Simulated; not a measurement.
# GdCuGa3, PBE +U with spin-orbit coupling: a self-consistent calculation at fixed positions

Program: an electronic-structure code (development build), plane waves with its own PAW datasets. The cell matches entry 4344617 of the Crystallography Open Database, at 1.014 times its volume per atom.

## Input

Lengths are in Å, energies in eV and positions fractional. Keys for the starting density, mixing and convergence are left out.

```yaml
crystal:
  lattice:
    - [-2.06901536, 2.06901536, 5.29068174]
    - [2.06901536, -2.06901536, 5.29068174]
    - [2.06901536, 2.06901536, -5.29068174]
  atoms:
    - { symbol: Gd, position: [0.11609, 0.11609, 0.0], spin: 7, spin_axis: [0.88392, -0.4437, 0.14768] }
    - { symbol: Cu, position: [0.5141, 0.5141, 0.0], spin: 1, spin_axis: [0.94079, 0.24368, -0.23564] }
    - { symbol: Ga, position: [0.86627, 0.36627, 0.5] }
    - { symbol: Ga, position: [0.36627, 0.86627, 0.5] }
    - { symbol: Ga, position: [0.7359, 0.7359, 0.0] }
kpoints:
  mp_grid: { grid: [5, 5, 6], shift: [0.5, 0.5, 0.5] }
magnetization:
  noncollinear: true
  spin_orbit: true
scf:
  occupations: { method: gaussian, width: 0.0767 }
hamiltonian:
  pseudopotentials: { kind: paw_fr }
  xc: pbe
  hubbard:
    projectors: all-electron-ortho-atomic
    sites:
      - { species: Cu, l: d, u_eff: 2.34 }
      - { species: Gd, l: f, u_eff: 5.29 }
basis:
  ecutwfc: 420
```

## Result

- Free energy: -27318.8835 eV per cell, -5463.7767 eV per atom (its zero depends on the PAW datasets)
- Energy extrapolated to zero smearing: -27318.8802 eV per cell
- Valence electrons: 76
- k-points at the start of the run: 150
- Spin: spinor wavefunctions
- Total spin moment of the cell: about (5.9, -4.0, 0.6) μB

Electrons near each atom are the smooth valence density's integral over a sphere (radii in Å: Gd 1.40, Cu 1.40, Ga 1.40). The spheres may overlap, only waves up to 11 Å⁻¹ are summed, and the values aren't ionic charges. The spin moments are the program's own, under a smooth weight round each atom that overlaps its neighbours', so an atom can show some of a neighbour's spin and they needn't add up to the total.

| Atom | Electrons | Spin moment (x, y, z), μB |
|---|---|---|
| Gd 1 | 15.67 | 5.54, -3.79, 0.57 |
| Cu 2 | 18.81 | 0.00, 0.00, 0.00 |
| Ga 3 | 12.25 | -0.01, 0.01, 0.00 |
| Ga 4 | 12.25 | -0.01, 0.01, 0.00 |
| Ga 5 | 12.48 | -0.01, 0.01, 0.00 |

Eigenvalues of the Hubbard occupation matrices (spin and orbital together):

- Gd 1 4f: 0.00 0.00 0.00 0.00 0.00 0.00 0.00 1.00 1.00 1.00 1.00 1.00 1.00 1.00
- Cu 2 3d: 0.97 0.97 0.97 0.97 0.97 0.98 0.98 0.98 0.98 0.98

Long-wave Fourier components of the smooth valence density, as its integral over the cell times exp(-iG·r), in electrons:

| h k l | d, Å | Re | Im |
|---|---|---|---|
| 1 1 -1 | 5.291 | 5.04 | 2.97 |
| 0 1 0 | 3.854 | -7.64 | 3.36 |
| 0 1 -1 | 3.854 | -7.65 | 3.36 |
| 1 0 0 | 3.854 | -7.64 | 3.36 |
| 1 0 -1 | 3.854 | -7.65 | 3.36 |
| 0 0 1 | 2.926 | 15.5 | 0.00 |
| 1 -1 0 | 2.926 | 15.5 | 0.00 |
| 1 2 -2 | 2.684 | -16.5 | -12.2 |
| 1 2 -1 | 2.684 | -16.5 | -12.2 |
| 2 1 -2 | 2.684 | -16.5 | -12.2 |
| 2 1 -1 | 2.684 | -16.5 | -12.2 |
| 2 2 -2 | 2.645 | -4.63 | -7.56 |
| 0 2 -1 | 2.561 | 7.87 | -29.0 |
| 1 1 0 | 2.561 | 7.87 | -29.0 |

This state isn't known to be the ground state.
